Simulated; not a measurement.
# Tb4Sn2S10, LDA +U: a self-consistent calculation at fixed positions

Program: an electronic-structure code (development build), plane waves with its own PAW datasets. The cell matches entry 2104056 of the Crystallography Open Database, at 0.998 times its volume per atom.

## Input

Lengths are in Å, energies in eV and positions fractional. Keys for the starting density, mixing and convergence are left out.

```yaml
crystal:
  lattice:
    - [7.710659, 0.0, 0.0]
    - [0.0, 11.23676, 0.0]
    - [0.0, 0.0, 3.802473]
  atoms:
    - { symbol: Tb, position: [0.46598, 0.17285, 0.5] }
    - { symbol: Tb, position: [0.53402, 0.82715, 0.5] }
    - { symbol: Tb, position: [0.96598, 0.32715, 0.5] }
    - { symbol: Tb, position: [0.03402, 0.67285, 0.5] }
    - { symbol: Sn, position: [0.0, 0.0, 0.0] }
    - { symbol: Sn, position: [0.5, 0.5, 0.0] }
    - { symbol: S, position: [0.82826, 0.09314, 0.5] }
    - { symbol: S, position: [0.17174, 0.90686, 0.5] }
    - { symbol: S, position: [0.32826, 0.40686, 0.5] }
    - { symbol: S, position: [0.67174, 0.59314, 0.5] }
    - { symbol: S, position: [0.17306, 0.1951, 0.0] }
    - { symbol: S, position: [0.82694, 0.8049, 0.0] }
    - { symbol: S, position: [0.67306, 0.3049, 0.0] }
    - { symbol: S, position: [0.32694, 0.6951, 0.0] }
    - { symbol: S, position: [0.5, 0.0, 0.0] }
    - { symbol: S, position: [0.0, 0.5, 0.0] }
kpoints:
  mp_grid: { grid: [3, 2, 5], shift: [0.5, 0.5, 0.5] }
magnetization:
  spin_polarized: false
scf:
  occupations: { method: fermi_dirac }
hamiltonian:
  pseudopotentials: { kind: paw }
  xc: lda
  hubbard:
    projectors: all-electron-ortho-atomic
    sites: [{ species: Tb, l: f, u_eff: 2.01 }]
basis:
  ecutwfc: 420
```

## Result

- Free energy: -59386.1742 eV per cell, -3711.6359 eV per atom (its zero depends on the PAW datasets)
- Energy extrapolated to zero smearing: -59386.0054 eV per cell
- Valence electrons: 164
- k-points at the start of the run: 15 (the crystal's symmetry wasn't imposed)
- Spin: not polarised

Electrons near each atom are the smooth valence density's integral over a sphere (radii in Å: Tb 1.40, Sn 1.40, S 1.32). The spheres may overlap, only waves up to 11 Å⁻¹ are summed, and the values aren't ionic charges.

| Atom | Electrons |
|---|---|
| Tb 1 | 16.82 |
| Tb 2 | 16.82 |
| Tb 3 | 16.82 |
| Tb 4 | 16.82 |
| Sn 5 | 12.33 |
| Sn 6 | 12.33 |
| S 7 | 5.33 |
| S 8 | 5.33 |
| S 9 | 5.33 |
| S 10 | 5.33 |
| S 11 | 5.32 |
| S 12 | 5.32 |
| S 13 | 5.32 |
| S 14 | 5.32 |
| S 15 | 5.36 |
| S 16 | 5.36 |

Eigenvalues of the Hubbard occupation matrices (for one spin):

- Tb 1 4f: 0.07 0.08 0.10 0.99 1.00 1.00 1.00
- Tb 2 4f: 0.07 0.08 0.10 0.99 1.00 1.00 1.00
- Tb 3 4f: 0.07 0.08 0.10 0.99 1.00 1.00 1.00
- Tb 4 4f: 0.07 0.08 0.10 0.99 1.00 1.00 1.00

Long-wave Fourier components of the smooth valence density, as the integral over the cell of the density times exp(-iG·r), in electrons:

| h k l | d, Å | Re | Im |
|---|---|---|---|
| 1 1 0 | 6.358 | -5.12 | 0.00 |
| 1 -1 0 | 6.358 | -5.12 | 0.00 |
| 0 2 0 | 5.618 | -10.8 | 0.00 |
| 1 2 0 | 4.541 | -6.16 | 0.00 |
| 1 -2 0 | 4.541 | 6.16 | 0.00 |
| 2 0 0 | 3.855 | 60.1 | 0.00 |
| 0 0 1 | 3.803 | -27.6 | 0.02 |
| 2 1 0 | 3.647 | 14.9 | 0.00 |
| 2 -1 0 | 3.647 | -14.9 | 0.00 |
| 1 3 0 | 3.369 | 53.9 | 0.00 |
| 1 -3 0 | 3.369 | 53.9 | 0.00 |
| 1 1 1 | 3.263 | 30.7 | -0.01 |
| 1 1 -1 | 3.263 | 30.7 | 0.01 |
| 1 -1 1 | 3.263 | 30.7 | -0.01 |

This state isn't known to be the ground state. Spin polarisation was switched off, and a magnetic state may lie much lower.
